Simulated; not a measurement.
# Os2LuSi2, a composed functional: a self-consistent calculation at fixed positions

Program: an electronic-structure code (development build), plane waves with its own PAW datasets. The cell is disordered. It was generated, and needn't be a real material.

## Input

Lengths are in Å, energies in eV and positions fractional. Keys for the starting density, mixing and convergence are left out.

```yaml
crystal:
  lattice:
    - [4.962241, 0.92997, -0.513814]
    - [-0.100681, 4.434349, 0.621322]
    - [1.181371, 1.069593, 4.119939]
  atoms:
    - { symbol: Os, position: [0.951328, 0.262803, 0.839209] }
    - { symbol: Os, position: [0.445359, 0.392269, 0.732046] }
    - { symbol: Lu, position: [0.62052, 0.743777, 0.070358] }
    - { symbol: Si, position: [0.242305, 0.305034, 0.308682] }
    - { symbol: Si, position: [0.077422, 0.822852, 0.601312] }
kpoints:
  mp_grid: { grid: [4, 4, 5], shift: [0.5, 0.5, 0.5] }
magnetization:
  spin_polarized: false
scf:
  occupations: { method: gaussian, width: 0.0674 }
  lower_state_search: "off"
hamiltonian:
  pseudopotentials: { kind: paw }
  xc:
    exchange: { pbe: { weight: 1.0, kappa: 0.9, mu: 0.1598 } }
    correlation: lda
basis:
  ecutwfc: 420
```

## Result

- Free energy: -38779.7592 eV per cell, -7755.9518 eV per atom (its zero depends on the PAW datasets)
- Energy extrapolated to zero smearing: -38779.7559 eV per cell
- Valence electrons: 65
- k-points at the start of the run: 40
- Spin: not polarised

Electrons near each atom are the smooth valence density's integral over a sphere (radii in Å: Os 1.40, Lu 1.40, Si 1.40). The spheres may overlap, only waves up to 11 Å⁻¹ are summed, and the values aren't ionic charges.

| Atom | Electrons |
|---|---|
| Os 1 | 15.08 |
| Os 2 | 15.18 |
| Lu 3 | 23.14 |
| Si 4 | 3.82 |
| Si 5 | 3.73 |

Long-wave Fourier components of the smooth valence density, as its integral over the cell times exp(-iG·r), in electrons:

| h k l | d, Å | Re | Im |
|---|---|---|---|
| 1 0 0 | 4.946 | -13.0 | 10.5 |
| 0 1 0 | 4.161 | -10.7 | 0.78 |
| 0 0 1 | 4.054 | 20.5 | 12.3 |
| 0 1 1 | 3.584 | 20.8 | 3.78 |
| 1 0 1 | 3.439 | -1.71 | 19.9 |
| 1 1 0 | 3.309 | -4.59 | -13.7 |
| 1 1 1 | 3.258 | -16.7 | -5.14 |
| 1 -1 0 | 3.072 | 18.9 | 17.1 |
| 1 0 -1 | 2.900 | -11.4 | 8.33 |
| 1 -1 -1 | 2.643 | 5.93 | 15.2 |
| 0 1 -1 | 2.505 | -16.8 | 15.9 |
| 2 0 0 | 2.473 | 12.1 | -6.70 |
| 2 0 1 | 2.294 | -10.3 | -1.67 |
| 1 -1 1 | 2.292 | 8.78 | 11.8 |

This state isn't known to be the ground state.
